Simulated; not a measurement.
# Pt4Ge4, PBE: a self-consistent calculation at fixed positions

Program: an electronic-structure code (development build), plane waves with its own PAW datasets. The cell is strained, with displaced atoms. It was generated, and needn't be a real material.

## Input

Lengths are in Å, energies in eV and positions fractional. Keys for the starting density, mixing and convergence are left out.

```yaml
crystal:
  lattice:
    - [5.885109, -0.034776, -0.080722]
    - [-0.032742, 5.716878, 0.074735]
    - [-0.049072, 0.048254, 3.679637]
  atoms:
    - { symbol: Pt, position: [0.182667, 0.011065, 0.221402] }
    - { symbol: Pt, position: [0.809802, 0.97653, 0.770669] }
    - { symbol: Pt, position: [0.681605, 0.503248, 0.738952] }
    - { symbol: Pt, position: [0.308833, 0.522479, 0.263873] }
    - { symbol: Ge, position: [0.600227, 0.195475, 0.248376] }
    - { symbol: Ge, position: [0.40555, 0.824504, 0.734402] }
    - { symbol: Ge, position: [0.11323, 0.31028, 0.765692] }
    - { symbol: Ge, position: [0.924311, 0.695131, 0.237201] }
kpoints:
  mp_grid: { grid: [3, 3, 5], shift: [0.0, 0.5, 0.5] }
magnetization:
  spin_polarized: false
scf:
  occupations: { method: fermi_dirac }
  lower_state_search: "off"
hamiltonian:
  pseudopotentials: { kind: paw }
  xc: pbe
basis:
  ecutwfc: 420
```

## Result

- Free energy: -67274.5924 eV per cell, -8409.3241 eV per atom (its zero depends on the PAW datasets)
- Energy extrapolated to zero smearing: -67274.5617 eV per cell
- Valence electrons: 128
- k-points at the start of the run: 23
- Spin: not polarised

Electrons near each atom are the smooth valence density's integral over a sphere (radii in Å: Pt 1.40, Ge 1.40). The spheres may overlap, only waves up to 11 Å⁻¹ are summed, and the values aren't ionic charges.

| Atom | Electrons |
|---|---|
| Pt 1 | 17.40 |
| Pt 2 | 17.31 |
| Pt 3 | 17.25 |
| Pt 4 | 17.35 |
| Ge 5 | 13.20 |
| Ge 6 | 13.37 |
| Ge 7 | 13.29 |
| Ge 8 | 13.49 |

Long-wave Fourier components of the smooth valence density, as its integral over the cell times exp(-iG·r), in electrons:

| h k l | d, Å | Re | Im |
|---|---|---|---|
| 1 0 0 | 5.883 | 0.11 | -2.11 |
| 0 1 0 | 5.715 | 0.92 | 3.25 |
| 1 -1 0 | 4.122 | 8.30 | -0.56 |
| 1 1 0 | 4.077 | 6.22 | 1.96 |
| 0 0 1 | 3.678 | 2.92 | 0.04 |
| 1 0 -1 | 3.157 | 23.4 | 2.65 |
| 0 1 1 | 3.130 | 3.48 | -0.52 |
| 1 0 1 | 3.082 | -14.5 | -2.49 |
| 0 1 -1 | 3.057 | 4.84 | -1.84 |
| 2 0 0 | 2.942 | -16.3 | -3.53 |
| 0 2 0 | 2.858 | 13.7 | 0.38 |
| 1 -1 -1 | 2.797 | 28.2 | -4.89 |
| 1 1 -1 | 2.731 | -28.3 | 5.39 |
| 1 1 1 | 2.731 | 25.9 | -4.35 |

This state isn't known to be the ground state.
